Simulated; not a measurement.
# O6B2Sc2, a composed functional: a self-consistent calculation at fixed positions

Program: an electronic-structure code (development build), plane waves with its own PAW datasets. The cell matches entry 2018876 of the Crystallography Open Database, at 0.978 times its volume per atom.

## Input

Lengths are in Å, energies in eV and positions fractional. Keys for the starting density, mixing and convergence are left out.

```yaml
crystal:
  lattice:
    - [2.35654825, 1.36055422, 5.04993201]
    - [-2.35654825, 1.36055422, 5.04993201]
    - [0.0, -2.72110844, 5.04993201]
  atoms:
    - { symbol: O, position: [0.96038, 0.53962, 0.25] }
    - { symbol: O, position: [0.25, 0.96038, 0.53962] }
    - { symbol: O, position: [0.53962, 0.25, 0.96038] }
    - { symbol: O, position: [0.03962, 0.46038, 0.75] }
    - { symbol: O, position: [0.75, 0.03962, 0.46038] }
    - { symbol: O, position: [0.46038, 0.75, 0.03962] }
    - { symbol: B, position: [0.25, 0.25, 0.25] }
    - { symbol: B, position: [0.75, 0.75, 0.75] }
    - { symbol: Sc, position: [0.0, 0.0, 0.0] }
    - { symbol: Sc, position: [0.5, 0.5, 0.5] }
kpoints:
  mp_grid: { grid: [5, 5, 5], shift: [0.5, 0.5, 0.5] }
magnetization:
  spin_polarized: false
scf:
  occupations: { method: cold, width: 0.0257 }
  lower_state_search: "off"
hamiltonian:
  pseudopotentials: { kind: paw }
  xc:
    exchange: { pbe: { weight: 1.0, kappa: 0.663, mu: 0.1242 } }
    correlation: lda
basis:
  ecutwfc: 420
```

## Result

- Free energy: -7989.8990 eV per cell, -798.9899 eV per atom (its zero depends on the PAW datasets)
- Energy extrapolated to zero smearing: -7989.8990 eV per cell
- Valence electrons: 64
- k-points at the start of the run: 19
- Spin: not polarised

Electrons near each atom are the smooth valence density's integral over a sphere (radii in Å: O 0.95, B 1.15, Sc 1.40). The spheres may overlap, only waves up to 11 Å⁻¹ are summed, and the values aren't ionic charges.

| Atom | Electrons |
|---|---|
| O 1 | 5.95 |
| O 2 | 5.95 |
| O 3 | 5.95 |
| O 4 | 5.95 |
| O 5 | 5.95 |
| O 6 | 5.95 |
| B 7 | 5.49 |
| B 8 | 5.49 |
| Sc 9 | 9.97 |
| Sc 10 | 9.97 |

Long-wave Fourier components of the smooth valence density, as its integral over the cell times exp(-iG·r), in electrons:

| h k l | d, Å | Re | Im |
|---|---|---|---|
| 0 1 1 | 3.593 | 6.27 | 0.00 |
| 1 1 0 | 3.593 | 6.27 | 0.00 |
| 1 0 1 | 3.593 | 6.27 | 0.00 |
| 1 1 2 | 2.776 | 18.2 | 0.00 |
| 1 2 1 | 2.776 | 18.2 | 0.00 |
| 2 1 1 | 2.776 | 18.2 | 0.00 |
| 2 2 2 | 2.525 | -15.2 | 0.00 |
| 0 1 -1 | 2.357 | 1.16 | 0.00 |
| 1 0 -1 | 2.357 | 1.16 | 0.00 |
| 1 -1 0 | 2.357 | 1.16 | 0.00 |
| 1 2 0 | 2.135 | 16.3 | 0.00 |
| 0 1 2 | 2.135 | 16.3 | 0.00 |
| 0 2 1 | 2.135 | -16.3 | 0.00 |
| 1 0 2 | 2.135 | -16.3 | 0.00 |

This state isn't known to be the ground state.
